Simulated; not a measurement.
# BaNd2NiO5, r2SCAN: a self-consistent calculation at fixed positions

Program: an electronic-structure code (development build), plane waves with its own PAW datasets. The cell matches entry 2002116 of the Crystallography Open Database, at 1.039 times its volume per atom.

## Input

Lengths are in Å, energies in eV and positions fractional. Keys for the starting density, mixing and convergence are left out.

```yaml
crystal:
  lattice:
    - [0.0, 6.007813, 0.0]
    - [3.877936, 0.0, 0.0]
    - [1.938968, 3.003906, -5.898939]
  atoms:
    - { symbol: Ba, position: [0.0, 0.0, 0.0] }
    - { symbol: Nd, position: [0.7023, 0.2023, 0.5954], spin: 3.0 }
    - { symbol: Nd, position: [0.2977, 0.7977, 0.4046], spin: 3.0 }
    - { symbol: Ni, position: [0.5, 0.5, 0.0], spin: 2.0 }
    - { symbol: O, position: [0.112, 0.356, 0.288] }
    - { symbol: O, position: [0.6, 0.356, 0.288] }
    - { symbol: O, position: [0.888, 0.644, 0.712] }
    - { symbol: O, position: [0.4, 0.644, 0.712] }
    - { symbol: O, position: [0.5, 0.0, 0.0] }
kpoints:
  mp_grid: { grid: [4, 5, 3], shift: [0.0, 0.0, 0.0] }
magnetization:
  spin_polarized: true
scf:
  occupations: { method: gaussian, width: 0.0593 }
hamiltonian:
  pseudopotentials: { kind: paw }
  xc: r2scan
basis:
  ecutwfc: 500
```

## Result

- Free energy: -29356.5188 eV per cell, -3261.8354 eV per atom (its zero depends on the PAW datasets)
- Energy extrapolated to zero smearing: -29356.5188 eV per cell
- Valence electrons: 86
- k-points at the start of the run: 31 (the crystal's symmetry wasn't imposed)
- Spin: collinear
- Total spin moment of the cell: about 8.0 μB

Electrons near each atom are the smooth valence density's integral over a sphere (radii in Å: Ba 1.40, Nd 1.40, Ni 1.38, O 0.95). The spheres may overlap, only waves up to 11 Å⁻¹ are summed, and the values aren't ionic charges. The spin moments are the program's own, from other spheres that don't overlap.

| Atom | Electrons | Spin moment, μB |
|---|---|---|
| Ba 1 | 7.32 | 0.00 |
| Nd 2 | 11.54 | 2.92 |
| Nd 3 | 11.54 | 2.92 |
| Ni 4 | 17.63 | 1.59 |
| O 5 | 5.65 | 0.04 |
| O 6 | 5.65 | 0.04 |
| O 7 | 5.65 | 0.04 |
| O 8 | 5.65 | 0.04 |
| O 9 | 5.78 | 0.05 |

Long-wave Fourier components of the smooth valence density, as its integral over the cell times exp(-iG·r), in electrons:

| h k l | d, Å | Re | Im |
|---|---|---|---|
| 0 0 1 | 5.899 | 5.73 | 0.00 |
| 1 0 0 | 5.354 | -21.8 | 0.00 |
| 1 0 1 | 5.354 | -21.8 | 0.00 |
| 0 1 0 | 3.684 | -12.7 | 0.00 |
| 0 1 1 | 3.684 | -12.7 | 0.00 |
| 1 0 -1 | 3.290 | -2.67 | 0.00 |
| 1 0 2 | 3.290 | -2.67 | 0.00 |
| 1 1 1 | 3.258 | -0.82 | 0.00 |
| 1 -1 0 | 3.258 | -0.82 | 0.00 |
| 2 0 1 | 3.004 | 16.2 | 0.00 |
| 0 0 2 | 2.950 | 9.79 | 0.00 |
| 1 1 0 | 2.852 | 21.9 | 0.00 |
| 1 -1 -1 | 2.852 | 21.9 | 0.00 |
| 1 1 2 | 2.852 | 21.9 | 0.00 |

This state isn't known to be the ground state. An open f shell has many self-consistent states, and a run often ends in a higher one.
